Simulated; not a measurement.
# Dy4Ge4Fe2, r2SCAN: a self-consistent calculation at fixed positions

Program: an electronic-structure code (development build), plane waves with its own PAW datasets. The cell is a known structure type with other elements put in, then strained and with its atoms displaced. It was generated, and needn't be a real material.

## Input

Lengths are in Å, energies in eV and positions fractional. Keys for the starting density, mixing and convergence are left out.

```yaml
crystal:
  lattice:
    - [7.010555, 0.036339, -0.018899]
    - [0.036339, 6.795073, 0.094653]
    - [-0.011553, 0.057865, 4.290726]
  atoms:
    - { symbol: Dy, position: [0.198138, 0.675609, 0.471966] }
    - { symbol: Dy, position: [0.337787, 0.216366, 0.41902] }
    - { symbol: Dy, position: [0.842192, 0.365049, 0.437955] }
    - { symbol: Dy, position: [0.668566, 0.821737, 0.497855] }
    - { symbol: Ge, position: [0.649217, 0.138485, 0.070139] }
    - { symbol: Ge, position: [0.876494, 0.618992, 0.981989] }
    - { symbol: Ge, position: [0.415698, 0.83645, 0.021736] }
    - { symbol: Ge, position: [0.107611, 0.349755, 0.034506] }
    - { symbol: Fe, position: [0.015245, 0.994402, 0.983528] }
    - { symbol: Fe, position: [0.48888, 0.532502, 0.007552] }
kpoints:
  mp_grid: { grid: [3, 3, 4], shift: [0.5, 0.5, 0.0] }
magnetization:
  spin_polarized: false
scf:
  occupations: { method: fermi_dirac, width: 0.1237 }
  lower_state_search: standard
hamiltonian:
  pseudopotentials: { kind: paw }
  xc: r2scan
basis:
  ecutwfc: 500
```

## Result

- Free energy: -68637.3934 eV per cell, -6863.7393 eV per atom (its zero depends on the PAW datasets)
- Energy extrapolated to zero smearing: -68636.5567 eV per cell
- Valence electrons: 168
- k-points at the start of the run: 19
- Spin: not polarised

Electrons near each atom are the smooth valence density's integral over a sphere (radii in Å: Dy 1.40, Ge 1.40, Fe 1.40). The spheres may overlap, only waves up to 11 Å⁻¹ are summed, and the values aren't ionic charges.

| Atom | Electrons |
|---|---|
| Dy 1 | 17.93 |
| Dy 2 | 17.99 |
| Dy 3 | 18.12 |
| Dy 4 | 17.94 |
| Ge 5 | 13.17 |
| Ge 6 | 13.30 |
| Ge 7 | 13.46 |
| Ge 8 | 13.42 |
| Fe 9 | 15.26 |
| Fe 10 | 15.70 |

Long-wave Fourier components of the smooth valence density, as its integral over the cell times exp(-iG·r), in electrons:

| h k l | d, Å | Re | Im |
|---|---|---|---|
| 1 0 0 | 7.010 | -2.16 | 0.76 |
| 0 1 0 | 6.793 | -10.1 | 4.22 |
| 1 1 0 | 4.904 | -8.93 | -6.27 |
| 1 -1 0 | 4.853 | -6.25 | 10.6 |
| 0 0 1 | 4.290 | 12.6 | -23.5 |
| 0 1 1 | 3.673 | -9.24 | 2.04 |
| 1 0 -1 | 3.668 | 5.46 | -3.26 |
| 1 0 1 | 3.650 | -0.32 | 6.60 |
| 0 1 -1 | 3.583 | 17.5 | -1.65 |
| 2 0 0 | 3.505 | -1.18 | 3.67 |
| 0 2 0 | 3.396 | -16.5 | 2.07 |
| 1 1 1 | 3.255 | 19.1 | -2.97 |
| 1 -1 -1 | 3.252 | 14.6 | -4.70 |
| 1 1 -1 | 3.204 | 16.6 | -10.8 |

This state isn't known to be the ground state.
